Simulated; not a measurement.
# Ba2Ti2O6, r2SCAN: a self-consistent calculation at fixed positions

Program: an electronic-structure code (development build), plane waves with its own PAW datasets. The cell matches entry 9014743 of the Crystallography Open Database, at 1.010 times its volume per atom.

## Input

Lengths are in Å, energies in eV and positions fractional. Keys for the starting density, mixing and convergence are left out.

```yaml
crystal:
  lattice:
    - [4.02747444, 4.01616901, 0.0]
    - [0.02257075, 4.02742429, 4.01615897]
    - [4.02747444, 0.01125528, 4.01615897]
  atoms:
    - { symbol: Ba, position: [0.0, 0.0, 0.0] }
    - { symbol: Ba, position: [0.5, 0.5, 0.5] }
    - { symbol: Ti, position: [0.2436, 0.2436, 0.2436] }
    - { symbol: Ti, position: [0.7436, 0.7436, 0.7436] }
    - { symbol: O, position: [0.00125, 0.50965, 0.50965] }
    - { symbol: O, position: [0.50125, 0.00965, 0.00965] }
    - { symbol: O, position: [0.00965, 0.50125, 0.00965] }
    - { symbol: O, position: [0.50965, 0.00125, 0.50965] }
    - { symbol: O, position: [0.00965, 0.00965, 0.50125] }
    - { symbol: O, position: [0.50965, 0.50965, 0.00125] }
kpoints:
  mp_grid: { grid: [4, 4, 4], shift: [0.0, 0.0, 0.0] }
magnetization:
  spin_polarized: true
scf:
  occupations: { method: gaussian, width: 0.0721 }
hamiltonian:
  pseudopotentials: { kind: paw }
  xc: r2scan
basis:
  ecutwfc: 500
```

## Result

- Free energy: -20367.6712 eV per cell, -2036.7671 eV per atom (its zero depends on the PAW datasets)
- Energy extrapolated to zero smearing: -20367.6712 eV per cell
- Valence electrons: 80
- k-points at the start of the run: 13
- Spin: collinear, with every site's spin moment under 0.01 μB

Electrons near each atom are the smooth valence density's integral over a sphere (radii in Å: Ba 1.40, Ti 1.40, O 0.95). The spheres may overlap, only waves up to 11 Å⁻¹ are summed, and the values aren't ionic charges.

| Atom | Electrons |
|---|---|
| Ba 1 | 7.44 |
| Ba 2 | 7.44 |
| Ti 3 | 11.82 |
| Ti 4 | 11.82 |
| O 5 | 5.75 |
| O 6 | 5.75 |
| O 7 | 5.75 |
| O 8 | 5.75 |
| O 9 | 5.75 |
| O 10 | 5.75 |

Long-wave Fourier components of the smooth valence density, as its integral over the cell times exp(-iG·r), in electrons:

| h k l | d, Å | Re | Im |
|---|---|---|---|
| 1 1 0 | 4.016 | -17.0 | -1.26 |
| 0 1 1 | 4.016 | -17.0 | -1.26 |
| 1 0 1 | 4.016 | -17.0 | -1.26 |
| 2 1 1 | 2.844 | 11.1 | 4.41 |
| 1 1 2 | 2.844 | 11.1 | 4.41 |
| 1 2 1 | 2.844 | 11.1 | 4.41 |
| 0 1 -1 | 2.836 | 11.0 | 0.00 |
| 1 0 -1 | 2.836 | 11.0 | 0.00 |
| 1 -1 0 | 2.836 | 11.0 | 0.00 |
| 2 2 2 | 2.325 | 13.9 | -8.49 |
| 0 0 2 | 2.317 | 14.2 | -2.84 |
| 0 2 0 | 2.317 | 14.2 | -2.84 |
| 2 0 0 | 2.317 | 14.2 | -2.84 |
| 2 2 0 | 2.008 | 29.5 | -1.68 |

This state isn't known to be the ground state.
